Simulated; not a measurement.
# Y2Hg6, PBE0: a self-consistent calculation at fixed positions

Program: an electronic-structure code (development build), plane waves with its own PAW datasets. The cell matches entry 1522354 of the Crystallography Open Database, at 1.003 times its volume per atom.

## Input

Lengths are in Å, energies in eV and positions fractional. Keys for the starting density, mixing and convergence are left out.

```yaml
crystal:
  lattice:
    - [3.273618, 5.670071, 0.0]
    - [-3.273618, 5.670071, 0.0]
    - [0.0, 0.0, 4.874643]
  atoms:
    - { symbol: "Y", position: [0.3333, 0.3334, 0.25] }
    - { symbol: "Y", position: [0.6666, 0.6667, 0.75] }
    - { symbol: Hg, position: [0.833, 0.833, 0.25] }
    - { symbol: Hg, position: [0.167, 0.666, 0.75] }
    - { symbol: Hg, position: [0.334, 0.833, 0.25] }
    - { symbol: Hg, position: [0.167, 0.167, 0.75] }
    - { symbol: Hg, position: [0.833, 0.334, 0.25] }
    - { symbol: Hg, position: [0.666, 0.167, 0.75] }
kpoints:
  mp_grid: { grid: [2, 2, 3], shift: [0, 0, 0] }
magnetization:
  spin_polarized: false
scf:
  occupations: { method: fermi_dirac }
hamiltonian:
  pseudopotentials: { kind: paw }
  xc: pbe0
basis:
  ecutwfc: 420
```

## Result

The hybrid ran on the mesh above. Its free energy and density were then corrected to a 3×3×4 mesh, by adding the change that a PBE run showed between the two meshes.

- Free energy: -90587.8327 eV per cell, -11323.4791 eV per atom (its zero depends on the PAW datasets)
- Valence electrons: 142
- k-points at the start of the run: 6
- Spin: not polarised

Electrons near each atom are the smooth valence density's integral over a sphere (radii in Å: Y 1.40, Hg 1.40). The spheres may overlap, only waves up to 11 Å⁻¹ are summed, and the values aren't ionic charges.

| Atom | Electrons |
|---|---|
| Y 1 | 8.80 |
| Y 2 | 8.80 |
| Hg 3 | 18.66 |
| Hg 4 | 18.66 |
| Hg 5 | 18.66 |
| Hg 6 | 18.66 |
| Hg 7 | 18.66 |
| Hg 8 | 18.66 |

Long-wave Fourier components of the smooth valence density, as its integral over the cell times exp(-iG·r), in electrons:

| h k l | d, Å | Re | Im |
|---|---|---|---|
| 0 1 0 | 5.670 | 8.50 | 0.00 |
| 1 0 0 | 5.670 | 8.50 | 0.00 |
| 1 1 0 | 5.670 | 8.50 | 0.00 |
| 0 1 1 | 3.696 | 14.2 | 0.00 |
| 0 1 -1 | 3.696 | -14.2 | 0.00 |
| 1 0 1 | 3.696 | 14.2 | 0.00 |
| 1 0 -1 | 3.696 | -14.2 | 0.00 |
| 1 1 1 | 3.696 | -14.2 | 0.00 |
| 1 1 -1 | 3.696 | 14.2 | 0.00 |
| 1 -1 0 | 3.274 | -15.5 | 0.01 |
| 1 2 0 | 3.274 | -15.5 | 0.00 |
| 2 1 0 | 3.274 | -15.5 | 0.00 |
| 0 2 0 | 2.835 | -40.4 | 0.00 |
| 2 0 0 | 2.835 | -40.4 | 0.00 |

This state isn't known to be the ground state.
